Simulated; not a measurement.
# CoO3Ca, PBE +U: a self-consistent calculation at fixed positions

Program: an electronic-structure code (development build), plane waves with its own PAW datasets. The cell is a known structure type with other elements put in, at an estimated volume. It was generated, and needn't be a real material.

## Input

Lengths are in Å, energies in eV and positions fractional. Keys for the starting density, mixing and convergence are left out.

```yaml
crystal:
  lattice:
    - [3.82531845, 0.0, 0.0]
    - [0.0, 3.82531845, 0.0]
    - [0.0, 0.0, 3.82531845]
  atoms:
    - { symbol: Co, position: [0.0, 0.0, 0.0], spin: 5.0 }
    - { symbol: O, position: [0.5, 0.0, 0.0] }
    - { symbol: O, position: [0.0, 0.5, 0.0] }
    - { symbol: O, position: [0.0, 0.0, 0.5] }
    - { symbol: Ca, position: [0.5, 0.5, 0.5] }
kpoints:
  mp_grid: { grid: [5, 5, 5], shift: [0.0, 0.0, 0.0] }
magnetization:
  spin_polarized: true
scf:
  occupations: { method: gaussian, width: 0.0717 }
hamiltonian:
  pseudopotentials: { kind: paw }
  xc: pbe
  hubbard:
    projectors: all-electron-ortho-atomic
    sites: [{ species: Co, l: d, u_eff: 3.78 }]
basis:
  ecutwfc: 420
```

## Result

- Free energy: -8643.6237 eV per cell, -1728.7247 eV per atom (its zero depends on the PAW datasets)
- Energy extrapolated to zero smearing: -8643.6225 eV per cell
- Valence electrons: 45
- k-points at the start of the run: 63 (the crystal's symmetry wasn't imposed)
- Spin: collinear
- Total spin moment of the cell: about 1.0 μB

Electrons near each atom are the smooth valence density's integral over a sphere (radii in Å: Co 1.39, O 0.95, Ca 1.40). The spheres may overlap, only waves up to 11 Å⁻¹ are summed, and the values aren't ionic charges. The spin moments are the program's own, from other spheres that don't overlap.

| Atom | Electrons | Spin moment, μB |
|---|---|---|
| Co 1 | 17.63 | 1.71 |
| O 2 | 5.62 | -0.26 |
| O 3 | 5.62 | -0.26 |
| O 4 | 5.62 | -0.26 |
| Ca 5 | 8.37 | 0.01 |

Eigenvalues of the Hubbard occupation matrices (spin up; spin down):

- Co 1 3d: 0.74 0.74 1.00 1.00 1.00; 0.15 0.26 0.26 0.99 0.99

Long-wave Fourier components of the smooth valence density, as the integral over the cell of the density times exp(-iG·r), in electrons:

| h k l | d, Å | Re | Im |
|---|---|---|---|
| 0 0 1 | 3.825 | 12.1 | 0.00 |
| 0 1 0 | 3.825 | 12.1 | 0.00 |
| 1 0 0 | 3.825 | 12.1 | 0.00 |
| 0 1 1 | 2.705 | 12.7 | 0.00 |
| 0 1 -1 | 2.705 | 12.6 | 0.00 |
| 1 0 1 | 2.705 | 12.6 | 0.00 |
| 1 0 -1 | 2.705 | 12.7 | 0.00 |
| 1 1 0 | 2.705 | 12.6 | 0.00 |
| 1 -1 0 | 2.705 | 12.7 | 0.00 |
| 1 1 1 | 2.208 | -4.02 | 0.00 |
| 1 1 -1 | 2.208 | -4.02 | 0.00 |
| 1 -1 1 | 2.208 | -4.02 | 0.00 |
| 1 -1 -1 | 2.208 | -3.97 | 0.00 |
| 0 0 2 | 1.913 | 20.9 | 0.00 |

This state isn't known to be the ground state.
